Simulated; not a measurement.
# Fe2C2N6, r2SCAN: a self-consistent calculation at fixed positions

Program: an electronic-structure code (development build), plane waves with its own PAW datasets. The cell is a known structure type with other elements put in, at an estimated volume. It was generated, and needn't be a real material.

## Input

Lengths are in Å, energies in eV and positions fractional. Keys for the starting density, mixing and convergence are left out.

```yaml
crystal:
  lattice:
    - [4.45565409, 0.0, 0.0]
    - [-2.22782705, 3.85871042, 0.0]
    - [-2.22782705, 1.28623714, 4.27809229]
  atoms:
    - { symbol: Fe, position: [0.0, 0.0, 0.0] }
    - { symbol: Fe, position: [0.5, 0.5, 0.5] }
    - { symbol: C, position: [0.25, 0.75, 0.75] }
    - { symbol: C, position: [0.75, 0.25, 0.25] }
    - { symbol: "N", position: [0.5404, 0.75, 0.75] }
    - { symbol: "N", position: [0.25, 0.0404, 0.75] }
    - { symbol: "N", position: [0.9596, 0.4596, 0.75] }
    - { symbol: "N", position: [0.4596, 0.25, 0.25] }
    - { symbol: "N", position: [0.75, 0.9596, 0.25] }
    - { symbol: "N", position: [0.0404, 0.5404, 0.25] }
kpoints:
  mp_grid: { grid: [5, 5, 4], shift: [0.5, 0.5, 0.0] }
magnetization:
  spin_polarized: false
scf:
  occupations: { method: cold, width: 0.0297 }
  lower_state_search: "off"
hamiltonian:
  pseudopotentials: { kind: paw }
  xc: r2scan
basis:
  ecutwfc: 500
```

## Result

- Free energy: -11778.8786 eV per cell, -1177.8879 eV per atom (its zero depends on the PAW datasets)
- Energy extrapolated to zero smearing: -11778.8789 eV per cell
- Valence electrons: 70
- k-points at the start of the run: 33
- Spin: not polarised

Electrons near each atom are the smooth valence density's integral over a sphere (radii in Å: Fe 1.40, C 1.06, N 1.02). The spheres may overlap, only waves up to 11 Å⁻¹ are summed, and the values aren't ionic charges.

| Atom | Electrons |
|---|---|
| Fe 1 | 17.18 |
| Fe 2 | 17.18 |
| C 3 | 5.76 |
| C 4 | 5.76 |
| N 5 | 5.33 |
| N 6 | 5.33 |
| N 7 | 5.33 |
| N 8 | 5.33 |
| N 9 | 5.33 |
| N 10 | 5.33 |

Long-wave Fourier components of the smooth valence density, as its integral over the cell times exp(-iG·r), in electrons:

| h k l | d, Å | Re | Im |
|---|---|---|---|
| 1 -1 0 | 3.307 | 15.7 | 0.00 |
| 0 1 1 | 3.307 | 15.7 | 0.00 |
| 1 0 -1 | 3.307 | 15.7 | 0.00 |
| 1 0 1 | 2.467 | 26.2 | 0.00 |
| 1 -1 -2 | 2.467 | 26.2 | 0.00 |
| 0 1 -1 | 2.467 | 26.2 | 0.00 |
| 1 1 0 | 2.228 | 14.5 | 0.00 |
| 2 -1 -1 | 2.228 | 14.5 | 0.00 |
| 1 -2 -1 | 2.228 | 14.5 | 0.00 |
| 0 0 2 | 2.139 | 0.90 | 0.00 |
| 1 1 1 | 1.976 | 9.94 | 0.00 |
| 2 -1 0 | 1.976 | -9.94 | 0.00 |
| 2 -1 -2 | 1.976 | 9.94 | 0.00 |
| 1 1 -1 | 1.976 | -9.94 | 0.00 |

This state isn't known to be the ground state.
